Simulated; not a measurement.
# Ni2Pr2, PBEsol: a self-consistent calculation at fixed positions

Program: an electronic-structure code (development build), plane waves with its own PAW datasets. The cell matches entry 1534001 of the Crystallography Open Database, at 0.988 times its volume per atom.

## Input

Lengths are in Å, energies in eV and positions fractional. Keys for the starting density, mixing and convergence are left out.

```yaml
crystal:
  lattice:
    - [1.9078067, 5.25073905, 0.0]
    - [1.9078067, -5.25073905, 0.0]
    - [0.0, 0.0, -4.3517934]
  atoms:
    - { symbol: Ni, position: [0.0724, 0.9276, 0.25] }
    - { symbol: Ni, position: [0.9276, 0.0724, 0.75] }
    - { symbol: Pr, position: [0.36178, 0.63822, 0.25] }
    - { symbol: Pr, position: [0.63822, 0.36178, 0.75] }
kpoints:
  mp_grid: { grid: [5, 5, 4], shift: [0.5, 0.5, 0.5] }
magnetization:
  spin_polarized: false
scf:
  occupations: { method: fermi_dirac, width: 0.0144 }
  lower_state_search: "off"
hamiltonian:
  pseudopotentials: { kind: paw }
  xc: pbesol
basis:
  ecutwfc: 420
```

## Result

- Free energy: -25292.7050 eV per cell, -6323.1762 eV per atom (its zero depends on the PAW datasets)
- Energy extrapolated to zero smearing: -25292.6952 eV per cell
- Valence electrons: 62
- k-points at the start of the run: 18
- Spin: not polarised

Electrons near each atom are the smooth valence density's integral over a sphere (radii in Å: Ni 1.38, Pr 1.40). The spheres may overlap, only waves up to 11 Å⁻¹ are summed, and the values aren't ionic charges.

| Atom | Electrons |
|---|---|
| Ni 1 | 17.59 |
| Ni 2 | 17.59 |
| Pr 3 | 10.43 |
| Pr 4 | 10.43 |

Long-wave Fourier components of the smooth valence density, as its integral over the cell times exp(-iG·r), in electrons:

| h k l | d, Å | Re | Im |
|---|---|---|---|
| 1 -1 0 | 5.251 | 16.9 | 0.00 |
| 0 1 0 | 3.586 | 17.4 | 0.00 |
| 1 0 0 | 3.586 | 17.4 | 0.00 |
| 1 -1 1 | 3.351 | -9.91 | 0.00 |
| 1 -1 -1 | 3.351 | 9.91 | 0.00 |
| 0 1 1 | 2.768 | 19.0 | 0.00 |
| 0 1 -1 | 2.768 | -19.0 | 0.00 |
| 1 0 1 | 2.768 | -19.0 | 0.00 |
| 1 0 -1 | 2.768 | 19.0 | 0.00 |
| 2 -2 0 | 2.625 | -14.9 | 0.00 |
| 1 -2 0 | 2.579 | 12.6 | 0.00 |
| 2 -1 0 | 2.579 | 12.6 | 0.00 |
| 2 -2 1 | 2.248 | -24.2 | 0.00 |
| 2 -2 -1 | 2.248 | 24.2 | 0.00 |

This state isn't known to be the ground state.
